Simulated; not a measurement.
# La2Pd2K2O6, PBEsol: a self-consistent calculation at fixed positions

Program: an electronic-structure code (development build), plane waves with its own PAW datasets. The cell is strained, with displaced atoms. It was generated, and needn't be a real material.

## Input

Lengths are in Å, energies in eV and positions fractional. Keys for the starting density, mixing and convergence are left out.

```yaml
crystal:
  lattice:
    - [0.004118, 3.79428, 0.018321]
    - [6.52712, -1.890203, 0.096215]
    - [1.839841, -0.030884, -7.167125]
  atoms:
    - { symbol: La, position: [0.664337, 0.314418, 0.920045] }
    - { symbol: La, position: [0.361053, 0.687991, 0.095411] }
    - { symbol: Pd, position: [0.994172, 0.01139, 0.236352] }
    - { symbol: Pd, position: [0.992301, 0.972793, 0.781469] }
    - { symbol: K, position: [0.342977, 0.703885, 0.570651] }
    - { symbol: K, position: [0.615023, 0.266611, 0.447996] }
    - { symbol: O, position: [0.825861, 0.679915, 0.876627] }
    - { symbol: O, position: [0.178832, 0.305141, 0.160224] }
    - { symbol: O, position: [0.449671, 0.002222, 0.788246] }
    - { symbol: O, position: [0.504276, 0.003052, 0.172751] }
    - { symbol: O, position: [0.129707, 0.319079, 0.742584] }
    - { symbol: O, position: [0.872529, 0.708684, 0.289764] }
kpoints:
  mp_grid: { grid: [5, 3, 3], shift: [0.0, 0.0, 0.5] }
magnetization:
  spin_polarized: false
scf:
  occupations: { method: gaussian, width: 0.1248 }
  lower_state_search: "off"
hamiltonian:
  pseudopotentials: { kind: paw }
  xc: pbesol
basis:
  ecutwfc: 420
```

## Result

- Free energy: -32539.3879 eV per cell, -2711.6157 eV per atom (its zero depends on the PAW datasets)
- Energy extrapolated to zero smearing: -32539.3879 eV per cell
- Valence electrons: 112
- k-points at the start of the run: 23
- Spin: not polarised

Electrons near each atom are the smooth valence density's integral over a sphere (radii in Å: La 1.40, Pd 1.40, K 1.40, O 0.95). The spheres may overlap, only waves up to 11 Å⁻¹ are summed, and the values aren't ionic charges.

| Atom | Electrons |
|---|---|
| La 1 | 8.46 |
| La 2 | 8.42 |
| Pd 3 | 18.17 |
| Pd 4 | 18.31 |
| K 5 | 7.92 |
| K 6 | 7.90 |
| O 7 | 5.74 |
| O 8 | 5.72 |
| O 9 | 5.88 |
| O 10 | 5.78 |
| O 11 | 5.66 |
| O 12 | 5.70 |

Long-wave Fourier components of the smooth valence density, as its integral over the cell times exp(-iG·r), in electrons:

| h k l | d, Å | Re | Im |
|---|---|---|---|
| 0 0 1 | 7.196 | 14.9 | -0.31 |
| 0 1 0 | 6.350 | 25.6 | 1.26 |
| 0 1 1 | 5.430 | 4.29 | -1.18 |
| 0 1 -1 | 4.291 | 3.23 | 1.54 |
| 1 0 0 | 3.640 | 14.1 | -0.90 |
| 1 -1 0 | 3.631 | 14.6 | -1.63 |
| 0 0 2 | 3.598 | -30.2 | 1.94 |
| 0 1 2 | 3.499 | -26.8 | 0.43 |
| 1 -1 -1 | 3.345 | 2.82 | 2.38 |
| 1 0 1 | 3.326 | 4.54 | 1.16 |
| 0 2 1 | 3.193 | -1.06 | 3.45 |
| 0 2 0 | 3.175 | 2.95 | 0.98 |
| 1 0 -1 | 3.175 | 2.97 | 1.14 |
| 1 -1 1 | 3.147 | 7.35 | -2.42 |

This state isn't known to be the ground state.
